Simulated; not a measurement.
# Tl2Tm2, PBE: a self-consistent calculation at fixed positions

Program: an electronic-structure code (development build), plane waves with its own PAW datasets. The cell matches entry 2310451 of the Crystallography Open Database, at 1.017 times its volume per atom.

## Input

Lengths are in Å, energies in eV and positions fractional. Keys for the starting density, mixing and convergence are left out.

```yaml
crystal:
  lattice:
    - [3.69031184, 0.0, 0.0]
    - [0.0, 7.38062369, 0.0]
    - [0.0, 0.0, 3.69031184]
  atoms:
    - { symbol: Tl, position: [0.0, 0.0, 0.0], spin: 0.0 }
    - { symbol: Tl, position: [0.0, 0.5, 0.0], spin: 0.0 }
    - { symbol: Tm, position: [0.5, 0.25, 0.5], spin: 2.0 }
    - { symbol: Tm, position: [0.5, 0.75, 0.5], spin: -2.0 }
kpoints:
  mp_grid: { grid: [5, 3, 5], shift: [0.0, 0.0, 0.0] }
magnetization:
  spin_polarized: true
scf:
  occupations: { method: fermi_dirac }
hamiltonian:
  pseudopotentials: { kind: paw }
  xc: pbe
basis:
  ecutwfc: 420
```

## Result

- Free energy: -48712.9533 eV per cell, -12178.2383 eV per atom (its zero depends on the PAW datasets)
- Energy extrapolated to zero smearing: -48712.7087 eV per cell
- Valence electrons: 72
- k-points at the start of the run: 38 (the crystal's symmetry wasn't imposed)
- Spin: collinear
- Total spin moment of the cell: about 0.0 μB

Electrons near each atom are the smooth valence density's integral over a sphere (radii in Å: Tl 1.40, Tm 1.40). The spheres may overlap, only waves up to 11 Å⁻¹ are summed, and the values aren't ionic charges. The spin moments are the program's own, from other spheres that don't overlap.

| Atom | Electrons | Spin moment, μB |
|---|---|---|
| Tl 1 | 11.42 | 0.00 |
| Tl 2 | 11.42 | 0.00 |
| Tm 3 | 20.90 | 1.27 |
| Tm 4 | 20.90 | -1.26 |

Long-wave Fourier components of the smooth valence density, as its integral over the cell times exp(-iG·r), in electrons:

| h k l | d, Å | Re | Im |
|---|---|---|---|
| 0 2 0 | 3.690 | -18.1 | 0.00 |
| 0 0 1 | 3.690 | -18.1 | 0.00 |
| 1 0 0 | 3.690 | -18.1 | 0.00 |
| 0 2 1 | 2.609 | 40.5 | 0.00 |
| 0 2 -1 | 2.609 | 40.5 | 0.00 |
| 1 2 0 | 2.609 | 40.5 | 0.00 |
| 1 -2 0 | 2.609 | 40.5 | 0.00 |
| 1 0 1 | 2.609 | 40.5 | 0.00 |
| 1 0 -1 | 2.609 | 40.5 | 0.00 |
| 1 2 1 | 2.131 | -16.5 | 0.00 |
| 1 2 -1 | 2.131 | -16.5 | 0.00 |
| 1 -2 1 | 2.131 | -16.5 | 0.00 |
| 1 -2 -1 | 2.131 | -16.5 | 0.00 |
| 0 4 0 | 1.845 | 27.8 | 0.00 |

This state isn't known to be the ground state. An open f shell has many self-consistent states, and a run often ends in a higher one.
